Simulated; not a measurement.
# Mn2F6, r2SCAN: a self-consistent calculation at fixed positions

Program: an electronic-structure code (development build), plane waves with its own PAW datasets. The cell is a known structure type with other elements put in, at an estimated volume. It was generated, and needn't be a real material.

## Input

Lengths are in Å, energies in eV and positions fractional. Keys for the starting density, mixing and convergence are left out.

```yaml
crystal:
  lattice:
    - [0.0, 3.86662949, 3.86662949]
    - [3.86662949, 0.0, 3.86662949]
    - [3.86662949, 3.86662949, 0.0]
  atoms:
    - { symbol: Mn, position: [0.0, 0.0, 0.0], spin: 4.0 }
    - { symbol: Mn, position: [0.5, 0.5, 0.5], spin: 4.0 }
    - { symbol: F, position: [0.75, 0.25, 0.25] }
    - { symbol: F, position: [0.25, 0.75, 0.75] }
    - { symbol: F, position: [0.25, 0.75, 0.25] }
    - { symbol: F, position: [0.75, 0.25, 0.75] }
    - { symbol: F, position: [0.25, 0.25, 0.75] }
    - { symbol: F, position: [0.75, 0.75, 0.25] }
kpoints:
  mp_grid: { grid: [4, 4, 4], shift: [0.0, 0.0, 0.0] }
magnetization:
  spin_polarized: true
scf:
  occupations: { method: fermi_dirac, width: 0.013 }
hamiltonian:
  pseudopotentials: { kind: paw }
  xc: r2scan
basis:
  ecutwfc: 500
```

## Result

- Free energy: -12671.7763 eV per cell, -1583.9720 eV per atom (its zero depends on the PAW datasets)
- Energy extrapolated to zero smearing: -12671.7737 eV per cell
- Valence electrons: 72
- k-points at the start of the run: 8
- Spin: collinear
- Total spin moment of the cell: about 8.0 μB

Electrons near each atom are the smooth valence density's integral over a sphere (radii in Å: Mn 1.40, F 0.96). The spheres may overlap, only waves up to 11 Å⁻¹ are summed, and the values aren't ionic charges. The spin moments are the program's own, from other spheres that don't overlap.

| Atom | Electrons | Spin moment, μB |
|---|---|---|
| Mn 1 | 14.91 | 3.43 |
| Mn 2 | 14.91 | 3.43 |
| F 3 | 6.76 | 0.03 |
| F 4 | 6.76 | 0.03 |
| F 5 | 6.76 | 0.03 |
| F 6 | 6.76 | 0.03 |
| F 7 | 6.76 | 0.03 |
| F 8 | 6.76 | 0.03 |

Long-wave Fourier components of the smooth valence density, as the integral over the cell of the density times exp(-iG·r), in electrons:

| h k l | d, Å | Re | Im |
|---|---|---|---|
| 1 1 0 | 3.867 | 34.9 | 0.00 |
| 0 1 1 | 3.867 | 34.9 | 0.00 |
| 1 0 1 | 3.867 | 34.9 | 0.00 |
| 1 -1 0 | 2.734 | 8.72 | 0.00 |
| 1 2 1 | 2.734 | 8.72 | 0.00 |
| 2 1 1 | 2.734 | 8.72 | 0.00 |
| 0 1 -1 | 2.734 | 8.72 | 0.00 |
| 1 0 -1 | 2.734 | 8.72 | 0.00 |
| 1 1 2 | 2.734 | 8.72 | 0.00 |
| 0 2 0 | 2.232 | -10.1 | 0.00 |
| 2 0 0 | 2.232 | -10.1 | 0.00 |
| 2 2 2 | 2.232 | -10.1 | 0.00 |
| 0 0 2 | 2.232 | -10.1 | 0.00 |
| 2 2 0 | 1.933 | 37.7 | 0.00 |

This state isn't known to be the ground state.
